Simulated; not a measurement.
# Pb2CdAuP4, PBE: a self-consistent calculation at fixed positions

Program: an electronic-structure code (development build), plane waves with its own PAW datasets. The cell is a crystal's, with a point defect. It was generated, and needn't be a real material.

## Input

Lengths are in Å, energies in eV and positions fractional. Keys for the starting density, mixing and convergence are left out.

```yaml
crystal:
  lattice:
    - [-3.466434, 7.098014, 3.468659]
    - [3.595778, 0.018073, 3.561856]
    - [3.563765, 3.57263, 0.050086]
  atoms:
    - { symbol: Pb, position: [0.255394, 0.753804, 0.519766] }
    - { symbol: Pb, position: [0.743579, 0.249122, 0.4887] }
    - { symbol: Cd, position: [0.98808, 0.015677, 0.981072] }
    - { symbol: Au, position: [0.514525, 0.499962, 0.945699] }
    - { symbol: P, position: [0.113845, 0.371815, 0.280529] }
    - { symbol: P, position: [0.589672, 0.846518, 0.252974] }
    - { symbol: P, position: [0.365911, 0.144476, 0.729938] }
    - { symbol: P, position: [0.882974, 0.647425, 0.67432] }
kpoints:
  mp_grid: { grid: [3, 4, 5], shift: [0.0, 0.0, 0.5] }
magnetization:
  spin_polarized: false
scf:
  occupations: { method: fermi_dirac }
  lower_state_search: "off"
hamiltonian:
  pseudopotentials: { kind: paw }
  xc: pbe
basis:
  ecutwfc: 420
```

## Result

- Free energy: -48235.1474 eV per cell, -6029.3934 eV per atom (its zero depends on the PAW datasets)
- Energy extrapolated to zero smearing: -48235.0659 eV per cell
- Valence electrons: 87
- k-points at the start of the run: 31
- Spin: not polarised

Electrons near each atom are the smooth valence density's integral over a sphere (radii in Å: Pb 1.40, Cd 1.40, Au 1.40, P 1.39). The spheres may overlap, only waves up to 11 Å⁻¹ are summed, and the values aren't ionic charges.

| Atom | Electrons |
|---|---|
| Pb 1 | 11.97 |
| Pb 2 | 11.91 |
| Cd 3 | 18.61 |
| Au 4 | 17.64 |
| P 5 | 4.08 |
| P 6 | 4.12 |
| P 7 | 4.06 |
| P 8 | 4.12 |

Long-wave Fourier components of the smooth valence density, as its integral over the cell times exp(-iG·r), in electrons:

| h k l | d, Å | Re | Im |
|---|---|---|---|
| 1 0 0 | 8.075 | 0.10 | 2.14 |
| 0 1 1 | 4.318 | 1.44 | -4.46 |
| 1 0 1 | 4.282 | 3.07 | -0.58 |
| 0 1 0 | 4.272 | 1.21 | -1.23 |
| 1 1 1 | 4.138 | 11.0 | 5.63 |
| 1 -1 0 | 4.110 | 11.3 | 1.22 |
| 0 0 1 | 4.060 | 7.93 | 6.91 |
| 2 0 0 | 4.038 | 12.2 | -0.11 |
| 2 0 1 | 3.556 | 35.6 | 3.41 |
| 1 -1 -1 | 3.546 | 35.0 | -4.05 |
| 1 1 0 | 3.513 | 36.1 | -2.18 |
| 2 1 1 | 3.264 | 5.81 | -0.08 |
| 2 -1 0 | 3.257 | 2.38 | 5.29 |
| 1 0 -1 | 3.203 | 0.96 | 4.14 |

This state isn't known to be the ground state.
